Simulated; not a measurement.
# CoSiCu2Se4, PBE: a self-consistent calculation at fixed positions

Program: an electronic-structure code (development build), plane waves with its own PAW datasets. The cell is a known structure type with other elements put in, then strained and with its atoms displaced. It was generated, and needn't be a real material.

## Input

Lengths are in Å, energies in eV and positions fractional. Keys for the starting density, mixing and convergence are left out.

```yaml
crystal:
  lattice:
    - [-0.112791, 5.805072, 0.03658]
    - [5.815114, -0.112791, 0.022045]
    - [2.829562, 2.810299, -5.241193]
  atoms:
    - { symbol: Co, position: [0.988134, 0.004467, 0.979804] }
    - { symbol: Si, position: [0.500837, 0.472269, 0.01116] }
    - { symbol: Cu, position: [0.706365, 0.24518, 0.515274] }
    - { symbol: Cu, position: [0.262239, 0.784392, 0.470748] }
    - { symbol: Se, position: [0.401022, 0.378891, 0.760507] }
    - { symbol: Se, position: [0.594867, 0.134368, 0.280243] }
    - { symbol: Se, position: [0.850313, 0.814852, 0.742538] }
    - { symbol: Se, position: [0.133778, 0.612373, 0.245986] }
kpoints:
  mp_grid: { grid: [4, 4, 4], shift: [0.5, 0.0, 0.0] }
magnetization:
  spin_polarized: false
scf:
  occupations: { method: fermi_dirac }
  lower_state_search: "off"
hamiltonian:
  pseudopotentials: { kind: paw }
  xc: pbe
basis:
  ecutwfc: 420
```

## Result

- Free energy: -40888.4409 eV per cell, -5111.0551 eV per atom (its zero depends on the PAW datasets)
- Energy extrapolated to zero smearing: -40888.2798 eV per cell
- Valence electrons: 123
- k-points at the start of the run: 32
- Spin: not polarised

Electrons near each atom are the smooth valence density's integral over a sphere (radii in Å: Co 1.39, Si 1.40, Cu 1.40, Se 1.40). The spheres may overlap, only waves up to 11 Å⁻¹ are summed, and the values aren't ionic charges.

| Atom | Electrons |
|---|---|
| Co 1 | 16.10 |
| Si 2 | 3.68 |
| Cu 3 | 18.70 |
| Cu 4 | 18.64 |
| Se 5 | 15.22 |
| Se 6 | 15.33 |
| Se 7 | 15.17 |
| Se 8 | 15.02 |

Long-wave Fourier components of the smooth valence density, as its integral over the cell times exp(-iG·r), in electrons:

| h k l | d, Å | Re | Im |
|---|---|---|---|
| 0 0 1 | 5.270 | -18.5 | 0.46 |
| 1 0 0 | 5.111 | 1.35 | 1.11 |
| 0 1 0 | 5.107 | 11.0 | 0.59 |
| 0 1 1 | 5.072 | 5.92 | -0.84 |
| 1 0 1 | 5.054 | 9.03 | -0.48 |
| 1 -1 0 | 4.188 | -15.9 | -11.2 |
| 1 1 1 | 4.028 | -13.8 | -2.87 |
| 1 -1 -1 | 3.285 | 42.8 | -40.4 |
| 1 -1 1 | 3.273 | 48.1 | 55.0 |
| 1 1 0 | 3.224 | 37.4 | 44.5 |
| 1 1 2 | 3.178 | 44.3 | -35.3 |
| 1 0 -1 | 3.023 | 26.2 | -1.57 |
| 0 1 -1 | 3.018 | 5.15 | 2.04 |
| 0 1 2 | 2.996 | 17.1 | 2.42 |

This state isn't known to be the ground state.
